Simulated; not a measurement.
# F6NiTl2, PBE: a self-consistent calculation at fixed positions

Program: an electronic-structure code (development build), plane waves with its own PAW datasets. The cell is a known structure type with other elements put in, at an estimated volume. It was generated, and needn't be a real material.

## Input

Lengths are in Å, energies in eV and positions fractional. Keys for the starting density, mixing and convergence are left out.

```yaml
crystal:
  lattice:
    - [0.0, 3.99355, 3.99355]
    - [3.99355, 0.0, 3.99355]
    - [3.99355, 3.99355, 0.0]
  atoms:
    - { symbol: F, position: [0.798, 0.202, 0.202] }
    - { symbol: F, position: [0.202, 0.798, 0.202] }
    - { symbol: F, position: [0.202, 0.798, 0.798] }
    - { symbol: F, position: [0.798, 0.202, 0.798] }
    - { symbol: F, position: [0.202, 0.202, 0.798] }
    - { symbol: F, position: [0.798, 0.798, 0.202] }
    - { symbol: Ni, position: [0.0, 0.0, 0.0] }
    - { symbol: Tl, position: [0.25, 0.25, 0.25] }
    - { symbol: Tl, position: [0.75, 0.75, 0.75] }
kpoints:
  mp_grid: { grid: [4, 4, 4], shift: [0.0, 0.0, 0.0] }
magnetization:
  spin_polarized: false
scf:
  occupations: { method: fermi_dirac }
  lower_state_search: "off"
hamiltonian:
  pseudopotentials: { kind: paw }
  xc: pbe
basis:
  ecutwfc: 420
```

## Result

- Free energy: -33573.3125 eV per cell, -3730.3681 eV per atom (its zero depends on the PAW datasets)
- Energy extrapolated to zero smearing: -33573.3124 eV per cell
- Valence electrons: 86
- k-points at the start of the run: 8
- Spin: not polarised

Electrons near each atom are the smooth valence density's integral over a sphere (radii in Å: F 0.96, Ni 1.38, Tl 1.40). The spheres may overlap, only waves up to 11 Å⁻¹ are summed, and the values aren't ionic charges.

| Atom | Electrons |
|---|---|
| F 1 | 6.84 |
| F 2 | 6.84 |
| F 3 | 6.84 |
| F 4 | 6.84 |
| F 5 | 6.84 |
| F 6 | 6.84 |
| Ni 7 | 23.82 |
| Tl 8 | 11.15 |
| Tl 9 | 11.15 |

Long-wave Fourier components of the smooth valence density, as its integral over the cell times exp(-iG·r), in electrons:

| h k l | d, Å | Re | Im |
|---|---|---|---|
| 0 0 1 | 4.611 | 26.7 | 0.00 |
| 0 1 0 | 4.611 | 26.7 | 0.00 |
| 1 0 0 | 4.611 | 26.7 | 0.00 |
| 1 1 1 | 4.611 | 26.7 | 0.00 |
| 0 1 1 | 3.994 | 11.5 | 0.00 |
| 1 0 1 | 3.994 | 11.5 | 0.00 |
| 1 1 0 | 3.994 | 11.5 | 0.00 |
| 0 1 -1 | 2.824 | 19.0 | 0.00 |
| 1 0 -1 | 2.824 | 19.0 | 0.00 |
| 1 1 2 | 2.824 | 19.0 | 0.00 |
| 1 2 1 | 2.824 | 19.0 | 0.00 |
| 1 -1 0 | 2.824 | 19.0 | 0.00 |
| 2 1 1 | 2.824 | 19.0 | 0.00 |
| 0 1 2 | 2.408 | 9.94 | 0.00 |

This state isn't known to be the ground state.
